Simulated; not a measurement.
# Sb3Li, a composed functional: a self-consistent calculation at fixed positions

Program: an electronic-structure code (development build), plane waves with its own PAW datasets. The cell is a known structure type with other elements put in, at an estimated volume, with no exact symmetry. It was generated, and needn't be a real material.

## Input

Lengths are in Å, energies in eV and positions fractional. Keys for the starting density, mixing and convergence are left out.

```yaml
crystal:
  lattice:
    - [-0.00712956, 3.58683689, 3.46880196]
    - [3.42479549, -0.0077945, 3.46946689]
    - [3.40885278, 3.57156011, 0.00814821]
  atoms:
    - { symbol: Sb, position: [0.00577, 0.002717, 0.004135] }
    - { symbol: Li, position: [0.500575, 0.522203, 0.49539] }
    - { symbol: Sb, position: [0.242547, 0.24547, 0.243723] }
    - { symbol: Sb, position: [0.761746, 0.752785, 0.734166] }
kpoints:
  mp_grid: { grid: [5, 5, 5], shift: [0.0, 0.0, 0.0] }
magnetization:
  spin_polarized: false
scf:
  occupations: { method: fermi_dirac }
  lower_state_search: "off"
hamiltonian:
  pseudopotentials: { kind: paw }
  xc: { exchange: { rpbe: 0.56, pbe: 0.44 }, correlation: pbe }
basis:
  ecutwfc: 420
```

## Result

- Free energy: -19672.2472 eV per cell, -4918.0618 eV per atom (its zero depends on the PAW datasets)
- Energy extrapolated to zero smearing: -19672.2111 eV per cell
- Valence electrons: 48
- k-points at the start of the run: 63
- Spin: not polarised

Electrons near each atom are the smooth valence density's integral over a sphere (radii in Å: Sb 1.40, Li 1.40). The spheres may overlap, only waves up to 11 Å⁻¹ are summed, and the values aren't ionic charges.

| Atom | Electrons |
|---|---|
| Sb 1 | 13.14 |
| Li 2 | 2.70 |
| Sb 3 | 13.14 |
| Sb 4 | 13.13 |

Long-wave Fourier components of the smooth valence density, as its integral over the cell times exp(-iG·r), in electrons:

| h k l | d, Å | Re | Im |
|---|---|---|---|
| 0 1 0 | 4.037 | 9.22 | 0.13 |
| 1 0 0 | 4.035 | 10.0 | -0.40 |
| 1 1 1 | 4.024 | 7.51 | -0.66 |
| 0 0 1 | 4.012 | 8.02 | -0.38 |
| 1 0 1 | 3.583 | -8.11 | -1.71 |
| 1 1 0 | 3.465 | -7.92 | -0.66 |
| 0 1 1 | 3.420 | -7.84 | -2.12 |
| 2 1 1 | 2.494 | 23.8 | -0.34 |
| 0 1 -1 | 2.488 | 23.9 | -1.16 |
| 1 -1 0 | 2.482 | 23.9 | -0.20 |
| 1 1 2 | 2.466 | 23.6 | 1.01 |
| 1 2 1 | 2.437 | 23.4 | -0.14 |
| 1 0 -1 | 2.431 | 23.3 | -1.33 |
| 2 0 1 | 2.149 | 3.67 | -0.71 |

This state isn't known to be the ground state.
